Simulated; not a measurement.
# Pt2Sb2, HSE06: a self-consistent calculation at fixed positions

Program: an electronic-structure code (development build), plane waves with its own PAW datasets. The cell is strained, with displaced atoms. It was generated, and needn't be a real material.

## Input

Lengths are in Å, energies in eV and positions fractional. Keys for the starting density, mixing and convergence are left out.

```yaml
crystal:
  lattice:
    - [2.070279, 3.564278, 0.066767]
    - [-1.964104, 3.502978, -0.023885]
    - [0.120356, 0.03287, 5.327495]
  atoms:
    - { symbol: Pt, position: [0.01516, 0.996578, 0.986543] }
    - { symbol: Pt, position: [0.987205, 0.00972, 0.507335] }
    - { symbol: Sb, position: [0.345029, 0.332466, 0.260469] }
    - { symbol: Sb, position: [0.689645, 0.653031, 0.751344] }
kpoints:
  mp_grid: { grid: [3, 4, 2], shift: [0, 0, 0] }
magnetization:
  spin_polarized: false
scf:
  occupations: { method: fermi_dirac }
hamiltonian:
  pseudopotentials: { kind: paw }
  xc: hse06
basis:
  ecutwfc: 420
```

## Result

The hybrid ran on the mesh above. Its free energy and density were then corrected to a 5×5×4 mesh, by adding the change that a PBE run showed between the two meshes.

- Free energy: -38029.3847 eV per cell, -9507.3462 eV per atom (its zero depends on the PAW datasets)
- Valence electrons: 66
- k-points at the start of the run: 14
- Spin: not polarised

Electrons near each atom are the smooth valence density's integral over a sphere (radii in Å: Pt 1.40, Sb 1.40). The spheres may overlap, only waves up to 11 Å⁻¹ are summed, and the values aren't ionic charges.

| Atom | Electrons |
|---|---|
| Pt 1 | 17.35 |
| Pt 2 | 17.42 |
| Sb 3 | 13.23 |
| Sb 4 | 13.34 |

Long-wave Fourier components of the smooth valence density, as its integral over the cell times exp(-iG·r), in electrons:

| h k l | d, Å | Re | Im |
|---|---|---|---|
| 0 0 1 | 5.323 | -0.74 | 2.01 |
| 1 0 0 | 3.546 | 15.5 | 0.84 |
| 1 1 0 | 3.532 | 14.9 | -0.04 |
| 0 1 0 | 3.456 | 13.9 | -0.98 |
| 1 0 1 | 3.015 | -15.2 | 1.74 |
| 1 1 1 | 2.959 | 15.3 | -1.14 |
| 0 1 -1 | 2.943 | 14.9 | 0.72 |
| 1 1 -1 | 2.928 | -14.9 | -2.01 |
| 1 0 -1 | 2.892 | 15.2 | -4.33 |
| 0 1 1 | 2.856 | -14.1 | 2.11 |
| 0 0 2 | 2.662 | 3.36 | 1.93 |
| 1 0 2 | 2.176 | 21.3 | -0.76 |
| 0 1 -2 | 2.143 | 20.3 | -0.12 |
| 1 1 2 | 2.137 | 19.8 | -0.60 |

This state isn't known to be the ground state.
